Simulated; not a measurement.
# Ba2CaMoO6, a composed functional: a self-consistent calculation at fixed positions

Program: an electronic-structure code (development build), plane waves with its own PAW datasets. The cell is strained, with displaced atoms. It was generated, and needn't be a real material.

## Input

Lengths are in Å, energies in eV and positions fractional. Keys for the starting density, mixing and convergence are left out.

```yaml
crystal:
  lattice:
    - [-0.008505, 4.241653, 4.275961]
    - [4.193738, 0.042624, 4.224832]
    - [4.208187, 4.204975, 0.028174]
  atoms:
    - { symbol: Ba, position: [0.249082, 0.25323, 0.247489] }
    - { symbol: Ba, position: [0.739356, 0.74737, 0.758267] }
    - { symbol: Ca, position: [0.99223, 0.992896, 0.992511] }
    - { symbol: Mo, position: [0.501455, 0.509021, 0.500663] }
    - { symbol: O, position: [0.731933, 0.281422, 0.258788] }
    - { symbol: O, position: [0.262021, 0.72741, 0.280048] }
    - { symbol: O, position: [0.265538, 0.724671, 0.733529] }
    - { symbol: O, position: [0.728493, 0.257799, 0.728195] }
    - { symbol: O, position: [0.270684, 0.274798, 0.721284] }
    - { symbol: O, position: [0.718258, 0.742727, 0.275058] }
kpoints:
  mp_grid: { grid: [2, 2, 2], shift: [0, 0, 0] }
magnetization:
  spin_polarized: false
scf:
  occupations: { method: gaussian, width: 0.1683 }
hamiltonian:
  pseudopotentials: { kind: paw }
  xc: { exchange: pbesol, correlation: pbesol, exx: { coeff: 0.236 } }
basis:
  ecutwfc: 420
```

## Result

The hybrid ran on the mesh above. Its free energy and density were then corrected to a 4×4×4 mesh, by adding the change that a PBEsol run showed between the two meshes.

- Free energy: -21881.4049 eV per cell, -2188.1405 eV per atom (its zero depends on the PAW datasets)
- Valence electrons: 80
- k-points at the start of the run: 8
- Spin: not polarised

Electrons near each atom are the smooth valence density's integral over a sphere (radii in Å: Ba 1.40, Ca 1.40, Mo 1.40, O 0.95). The spheres may overlap, only waves up to 11 Å⁻¹ are summed, and the values aren't ionic charges.

| Atom | Electrons |
|---|---|
| Ba 1 | 7.32 |
| Ba 2 | 7.32 |
| Ca 3 | 8.78 |
| Mo 4 | 13.60 |
| O 5 | 5.69 |
| O 6 | 5.70 |
| O 7 | 5.75 |
| O 8 | 5.73 |
| O 9 | 5.69 |
| O 10 | 5.74 |

Long-wave Fourier components of the smooth valence density, as its integral over the cell times exp(-iG·r), in electrons:

| h k l | d, Å | Re | Im |
|---|---|---|---|
| 1 0 0 | 4.903 | -7.40 | 0.33 |
| 1 1 1 | 4.890 | -7.36 | 1.59 |
| 0 0 1 | 4.847 | -6.94 | 0.38 |
| 0 1 0 | 4.825 | -7.16 | 0.91 |
| 1 1 0 | 4.236 | 16.8 | 0.55 |
| 0 1 1 | 4.205 | 16.7 | -0.02 |
| 1 0 1 | 4.201 | 16.8 | 1.15 |
| 2 1 1 | 3.011 | 11.4 | 0.10 |
| 1 0 -1 | 2.992 | 11.3 | 0.80 |
| 1 2 1 | 2.976 | 11.1 | 1.71 |
| 1 1 2 | 2.974 | 11.2 | -0.02 |
| 1 -1 0 | 2.970 | 11.1 | 1.35 |
| 0 1 -1 | 2.955 | 11.1 | -0.74 |
| 2 1 0 | 2.567 | 1.27 | 1.15 |

This state isn't known to be the ground state.
